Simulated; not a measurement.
# BiBa2Sb2, a composed functional: a self-consistent calculation at fixed positions

Program: an electronic-structure code (development build), plane waves with its own PAW datasets. The cell matches entry 4311687 of the Crystallography Open Database, at 1.030 times its volume per atom.

## Input

Lengths are in Å, energies in eV and positions fractional. Keys for the starting density, mixing and convergence are left out.

```yaml
crystal:
  lattice:
    - [-2.424918, 3.881707, 4.998686]
    - [4.849836, 0.0, 0.0]
    - [2.424918, 3.881707, -4.998686]
  atoms:
    - { symbol: Bi, position: [0.0, 0.0, 0.0] }
    - { symbol: Ba, position: [0.72021, 0.22021, 0.27979] }
    - { symbol: Ba, position: [0.27979, 0.77979, 0.72021] }
    - { symbol: Sb, position: [0.7016, 0.5, 0.7016] }
    - { symbol: Sb, position: [0.2984, 0.5, 0.2984] }
kpoints:
  mp_grid: { grid: [3, 4, 3], shift: [0.5, 0.0, 0.5] }
magnetization:
  spin_polarized: false
scf:
  occupations: { method: cold, width: 0.0128 }
  lower_state_search: "off"
hamiltonian:
  pseudopotentials: { kind: paw }
  xc:
    exchange: { pbe: { weight: 1.0, kappa: 1.245, mu: 0.2381 } }
    correlation: pbe
basis:
  ecutwfc: 420
```

## Result

- Free energy: -37412.0932 eV per cell, -7482.4186 eV per atom (its zero depends on the PAW datasets)
- Energy extrapolated to zero smearing: -37412.0931 eV per cell
- Valence electrons: 65
- k-points at the start of the run: 14
- Spin: not polarised

Electrons near each atom are the smooth valence density's integral over a sphere (radii in Å: Bi 1.40, Ba 1.40, Sb 1.40). The spheres may overlap, only waves up to 11 Å⁻¹ are summed, and the values aren't ionic charges.

| Atom | Electrons |
|---|---|
| Bi 1 | 12.78 |
| Ba 2 | 7.37 |
| Ba 3 | 7.37 |
| Sb 4 | 13.09 |
| Sb 5 | 13.09 |

Long-wave Fourier components of the smooth valence density, as its integral over the cell times exp(-iG·r), in electrons:

| h k l | d, Å | Re | Im |
|---|---|---|---|
| 0 0 1 | 6.132 | 2.09 | 0.00 |
| 1 0 0 | 6.132 | 2.09 | 0.00 |
| 1 0 -1 | 4.999 | 23.9 | 0.00 |
| 0 1 0 | 4.364 | -9.97 | 0.00 |
| 1 -1 -1 | 4.364 | -9.97 | 0.00 |
| 0 1 1 | 4.113 | 6.43 | 0.00 |
| 1 -1 0 | 4.113 | 6.43 | 0.00 |
| 1 0 1 | 3.882 | 2.32 | 0.00 |
| 0 1 -1 | 3.176 | 20.9 | 0.00 |
| 1 1 0 | 3.176 | 20.9 | 0.00 |
| 1 -1 -2 | 3.176 | 20.9 | 0.00 |
| 2 -1 -1 | 3.176 | 20.9 | 0.00 |
| 0 0 2 | 3.066 | -13.5 | 0.00 |
| 2 0 0 | 3.066 | -13.5 | 0.00 |

This state isn't known to be the ground state.
